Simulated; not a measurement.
# K6Sb2, PBE: a self-consistent calculation at fixed positions

Program: an electronic-structure code (development build), plane waves with its own PAW datasets. The cell is a slab in vacuum. It was generated, and needn't be a real material.

## Input

Lengths are in Å, energies in eV and positions fractional. Keys for the starting density, mixing and convergence are left out.

```yaml
crystal:
  lattice:
    - [6.062822, 0.0, 0.0]
    - [3.127811, 5.239886, 0.0]
    - [0.0, 0.0, 19.553511]
  atoms:
    - { symbol: K, position: [0.21826, 0.203338, 0.211205] }
    - { symbol: K, position: [0.88288, 0.862875, 0.471477] }
    - { symbol: K, position: [0.554142, 0.537461, 0.155854] }
    - { symbol: K, position: [0.220566, 0.207885, 0.408553] }
    - { symbol: Sb, position: [0.868867, 0.892526, 0.095038] }
    - { symbol: Sb, position: [0.562574, 0.547098, 0.345696] }
    - { symbol: K, position: [0.20048, 0.221015, 0.027063] }
    - { symbol: K, position: [0.901325, 0.863547, 0.280232] }
kpoints:
  mp_grid: { grid: [4, 4, 1], shift: [0.0, 0.5, 0.0] }
magnetization:
  spin_polarized: false
scf:
  occupations: { method: fermi_dirac }
  lower_state_search: "off"
hamiltonian:
  pseudopotentials: { kind: paw }
  xc: pbe
basis:
  ecutwfc: 420
```

## Result

- Free energy: -22197.6932 eV per cell, -2774.7116 eV per atom (its zero depends on the PAW datasets)
- Energy extrapolated to zero smearing: -22197.6284 eV per cell
- Valence electrons: 84
- k-points at the start of the run: 8
- Spin: not polarised

Electrons near each atom are the smooth valence density's integral over a sphere (radii in Å: K 1.40, Sb 1.40). The spheres may overlap, only waves up to 11 Å⁻¹ are summed, and the values aren't ionic charges.

| Atom | Electrons |
|---|---|
| K 1 | 7.82 |
| K 2 | 7.80 |
| K 3 | 7.84 |
| K 4 | 7.83 |
| Sb 5 | 13.02 |
| Sb 6 | 13.02 |
| K 7 | 7.81 |
| K 8 | 7.84 |

Long-wave Fourier components of the smooth valence density, as its integral over the cell times exp(-iG·r), in electrons:

| h k l | d, Å | Re | Im |
|---|---|---|---|
| 0 0 1 | 19.553 | 1.95 | -53.0 |
| 0 0 2 | 9.777 | 0.91 | -0.75 |
| 0 0 3 | 6.518 | 3.08 | -21.1 |
| 1 1 0 | 5.290 | -1.62 | 5.06 |
| 0 1 0 | 5.240 | 5.21 | 3.49 |
| 1 0 0 | 5.206 | 5.98 | 4.80 |
| 1 1 1 | 5.106 | -3.67 | -0.38 |
| 1 1 -1 | 5.106 | -3.67 | 6.58 |
| 0 1 1 | 5.061 | 9.52 | -2.05 |
| 0 1 -1 | 5.061 | 2.38 | -5.05 |
| 1 0 1 | 5.031 | 9.46 | -0.34 |
| 1 0 -1 | 5.031 | 0.77 | -2.84 |
| 0 0 4 | 4.888 | -8.24 | -5.40 |
| 1 1 2 | 4.652 | 1.39 | 9.09 |

This state isn't known to be the ground state.
